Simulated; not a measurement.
# Ag2Hg2As2S5, r2SCAN: a self-consistent calculation at fixed positions

Program: an electronic-structure code (development build), plane waves with its own PAW datasets. The cell is a crystal's, with a point defect. It was generated, and needn't be a real material.

## Input

Lengths are in Å, energies in eV and positions fractional. Keys for the starting density, mixing and convergence are left out.

```yaml
crystal:
  lattice:
    - [-7.567103, -0.069719, -0.034589]
    - [-1.419443, -5.322881, 2.724258]
    - [-1.317687, 5.456589, 3.023004]
  atoms:
    - { symbol: Ag, position: [0.742114, 0.967527, 0.046039] }
    - { symbol: Ag, position: [0.2923, 0.982409, 0.907487] }
    - { symbol: Hg, position: [0.194921, 0.68836, 0.365462] }
    - { symbol: Hg, position: [0.691822, 0.375545, 0.709455] }
    - { symbol: As, position: [0.740763, 0.649348, 0.350263] }
    - { symbol: As, position: [0.195939, 0.429679, 0.667193] }
    - { symbol: S, position: [0.575065, 0.407862, 0.405056] }
    - { symbol: S, position: [0.007162, 0.199292, 0.791187] }
    - { symbol: S, position: [0.511153, 0.75844, 0.201828] }
    - { symbol: S, position: [0.55909, 0.997859, 0.762453] }
    - { symbol: S, position: [0.068984, 0.760789, 0.033219] }
kpoints:
  mp_grid: { grid: [3, 4, 4], shift: [0.0, 0.5, 0.5] }
magnetization:
  spin_polarized: false
scf:
  occupations: { method: cold, width: 0.0412 }
  lower_state_search: "off"
hamiltonian:
  pseudopotentials: { kind: paw }
  xc: r2scan
basis:
  ecutwfc: 500
```

## Result

- Free energy: -57120.6723 eV per cell, -5192.7884 eV per atom (its zero depends on the PAW datasets)
- Energy extrapolated to zero smearing: -57120.6723 eV per cell
- Valence electrons: 138
- k-points at the start of the run: 24
- Spin: not polarised

Electrons near each atom are the smooth valence density's integral over a sphere (radii in Å: Ag 1.40, Hg 1.40, As 1.40, S 1.32). The spheres may overlap, only waves up to 11 Å⁻¹ are summed, and the values aren't ionic charges.

| Atom | Electrons |
|---|---|
| Ag 1 | 18.18 |
| Ag 2 | 18.27 |
| Hg 3 | 18.53 |
| Hg 4 | 18.62 |
| As 5 | 14.18 |
| As 6 | 14.14 |
| S 7 | 5.54 |
| S 8 | 5.26 |
| S 9 | 5.40 |
| S 10 | 5.70 |
| S 11 | 5.61 |

Long-wave Fourier components of the smooth valence density, as its integral over the cell times exp(-iG·r), in electrons:

| h k l | d, Å | Re | Im |
|---|---|---|---|
| 1 0 0 | 6.843 | -6.71 | 3.34 |
| 0 1 -1 | 5.383 | 6.42 | -0.76 |
| 0 0 1 | 5.195 | 3.61 | 9.92 |
| 1 0 1 | 5.141 | 5.16 | 2.18 |
| 1 1 0 | 5.051 | 5.28 | 2.20 |
| 0 1 0 | 4.962 | -2.32 | 15.7 |
| 1 1 -1 | 4.316 | -21.5 | -2.68 |
| 1 -1 1 | 4.150 | 6.87 | -3.12 |
| 1 0 -1 | 3.558 | -8.43 | 6.33 |
| 2 1 0 | 3.525 | 2.79 | 11.8 |
| 2 0 1 | 3.507 | 2.61 | 14.1 |
| 1 -1 0 | 3.435 | -13.6 | -4.66 |
| 2 0 0 | 3.421 | -52.8 | -28.3 |
| 1 1 1 | 3.181 | 3.40 | -1.44 |

This state isn't known to be the ground state.
